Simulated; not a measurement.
# ZnPtC6N6, a composed functional: a self-consistent calculation at fixed positions

Program: an electronic-structure code (development build), plane waves with its own PAW datasets. The cell is strained, with displaced atoms. It was generated, and needn't be a real material.

## Input

Lengths are in Å, energies in eV and positions fractional. Keys for the starting density, mixing and convergence are left out.

```yaml
crystal:
  lattice:
    - [0.12513331, 5.19900571, 5.43838728]
    - [5.05629184, -0.00889185, 5.57241244]
    - [5.01894117, 5.2956802, 0.02845882]
  atoms:
    - { symbol: Zn, position: [0.49961619, 0.49998004, 0.49991024] }
    - { symbol: Pt, position: [0.99832745, 0.00306973, 0.99655141] }
    - { symbol: C, position: [0.19541301, 0.1923159, 0.80405239] }
    - { symbol: C, position: [0.80525157, 0.80713373, 0.19515331] }
    - { symbol: C, position: [0.80355969, 0.19563833, 0.1941678] }
    - { symbol: C, position: [0.19784301, 0.80488201, 0.8064463] }
    - { symbol: C, position: [0.19407194, 0.80835366, 0.19380271] }
    - { symbol: C, position: [0.80816822, 0.19206633, 0.80490376] }
    - { symbol: "N", position: [0.29772466, 0.29541633, 0.70323865] }
    - { symbol: "N", position: [0.70288815, 0.70411581, 0.29900591] }
    - { symbol: "N", position: [0.70583211, 0.29530505, 0.29426558] }
    - { symbol: "N", position: [0.29428664, 0.7046063, 0.70393081] }
    - { symbol: "N", position: [0.29905686, 0.7006494, 0.29786934] }
    - { symbol: "N", position: [0.69848987, 0.29824248, 0.70343399] }
kpoints:
  mp_grid: { grid: [3, 3, 3], shift: [0.5, 0.5, 0.5] }
magnetization:
  spin_polarized: false
scf:
  occupations: { method: fermi_dirac }
  lower_state_search: "off"
hamiltonian:
  pseudopotentials: { kind: paw }
  xc: { exchange: { rpw86: 0.12, pbe: 0.88 }, correlation: vwn5 }
basis:
  ecutwfc: 420
```

## Result

- Free energy: -19860.2499 eV per cell, -1418.5893 eV per atom (its zero depends on the PAW datasets)
- Energy extrapolated to zero smearing: -19860.2499 eV per cell
- Valence electrons: 84
- k-points at the start of the run: 14
- Spin: not polarised

Electrons near each atom are the smooth valence density's integral over a sphere (radii in Å: Zn 1.40, Pt 1.40, C 1.06, N 1.02). The spheres may overlap, only waves up to 11 Å⁻¹ are summed, and the values aren't ionic charges.

| Atom | Electrons |
|---|---|
| Zn 1 | 11.48 |
| Pt 2 | 17.73 |
| C 3 | 4.74 |
| C 4 | 4.73 |
| C 5 | 5.50 |
| C 6 | 5.43 |
| C 7 | 4.91 |
| C 8 | 4.91 |
| N 9 | 5.40 |
| N 10 | 5.40 |
| N 11 | 5.83 |
| N 12 | 5.78 |
| N 13 | 5.50 |
| N 14 | 5.48 |

Long-wave Fourier components of the smooth valence density, as its integral over the cell times exp(-iG·r), in electrons:

| h k l | d, Å | Re | Im |
|---|---|---|---|
| 0 1 0 | 6.098 | 4.09 | -0.32 |
| 1 1 1 | 6.096 | 4.07 | 0.13 |
| 0 0 1 | 6.045 | 3.88 | 0.35 |
| 1 0 0 | 5.899 | 3.67 | 0.09 |
| 1 1 0 | 5.488 | 44.2 | -0.09 |
| 1 0 1 | 5.250 | 43.8 | 0.43 |
| 0 1 1 | 4.973 | 42.7 | 0.00 |
| 0 1 -1 | 3.833 | 14.3 | -0.66 |
| 2 1 1 | 3.756 | 14.2 | 0.34 |
| 1 2 1 | 3.744 | 13.8 | 0.03 |
| 1 1 2 | 3.643 | 13.6 | 0.32 |
| 1 0 -1 | 3.629 | 13.4 | -0.05 |
| 1 -1 0 | 3.579 | 13.5 | 0.35 |
| 1 2 0 | 3.307 | 3.43 | -0.42 |

This state isn't known to be the ground state.
